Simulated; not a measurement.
# Sn4La4, PBEsol with spin-orbit coupling: a self-consistent calculation at fixed positions

Program: an electronic-structure code (development build), plane waves with its own PAW datasets. The cell is a known structure type with other elements put in, at an estimated volume. It was generated, and needn't be a real material.

## Input

Lengths are in Å, energies in eV and positions fractional. Keys for the starting density, mixing and convergence are left out.

```yaml
crystal:
  lattice:
    - [6.057776, 0.0, 0.0]
    - [0.0, 6.057776, 0.0]
    - [0.0, 0.0, 6.057776]
  atoms:
    - { symbol: Sn, position: [0.845, 0.845, 0.845] }
    - { symbol: Sn, position: [0.655, 0.155, 0.345] }
    - { symbol: Sn, position: [0.345, 0.655, 0.155] }
    - { symbol: Sn, position: [0.155, 0.345, 0.655] }
    - { symbol: La, position: [0.155, 0.155, 0.155] }
    - { symbol: La, position: [0.345, 0.845, 0.655] }
    - { symbol: La, position: [0.655, 0.345, 0.845] }
    - { symbol: La, position: [0.845, 0.655, 0.345] }
kpoints:
  mp_grid: { grid: [3, 3, 3], shift: [0.0, 0.0, 0.0] }
magnetization:
  noncollinear: true
  spin_orbit: true
scf:
  occupations: { method: fermi_dirac }
hamiltonian:
  pseudopotentials: { kind: paw_fr }
  xc: pbesol
basis:
  ecutwfc: 420
```

## Result

- Free energy: -48477.9194 eV per cell, -6059.7399 eV per atom (its zero depends on the PAW datasets)
- Energy extrapolated to zero smearing: -48477.7841 eV per cell
- Valence electrons: 100
- k-points at the start of the run: 4
- Spin: spinor wavefunctions, with every site's spin moment under 0.01 μB

Electrons near each atom are the smooth valence density's integral over a sphere (radii in Å: Sn 1.40, La 1.40). The spheres may overlap, only waves up to 11 Å⁻¹ are summed, and the values aren't ionic charges.

| Atom | Electrons |
|---|---|
| Sn 1 | 12.38 |
| Sn 2 | 12.38 |
| Sn 3 | 12.38 |
| Sn 4 | 12.38 |
| La 5 | 8.32 |
| La 6 | 8.32 |
| La 7 | 8.32 |
| La 8 | 8.32 |

Long-wave Fourier components of the smooth valence density, as the integral over the cell of the density times exp(-iG·r), in electrons:

| h k l | d, Å | Re | Im |
|---|---|---|---|
| 0 1 1 | 4.284 | 0.00 | 7.62 |
| 0 1 -1 | 4.284 | 0.00 | 7.62 |
| 1 0 1 | 4.284 | 0.00 | 7.62 |
| 1 0 -1 | 4.284 | 0.00 | -7.62 |
| 1 1 0 | 4.284 | 0.00 | 7.62 |
| 1 -1 0 | 4.284 | 0.00 | 7.62 |
| 1 1 1 | 3.498 | 10.3 | -9.53 |
| 1 1 -1 | 3.498 | 10.3 | 9.53 |
| 1 -1 1 | 3.498 | 10.3 | 9.53 |
| 1 -1 -1 | 3.498 | 10.3 | -9.53 |
| 0 0 2 | 3.029 | -18.1 | 0.00 |
| 0 2 0 | 3.029 | -18.1 | 0.00 |
| 2 0 0 | 3.029 | -18.1 | 0.00 |
| 0 1 2 | 2.709 | 0.00 | 8.47 |

This state isn't known to be the ground state.
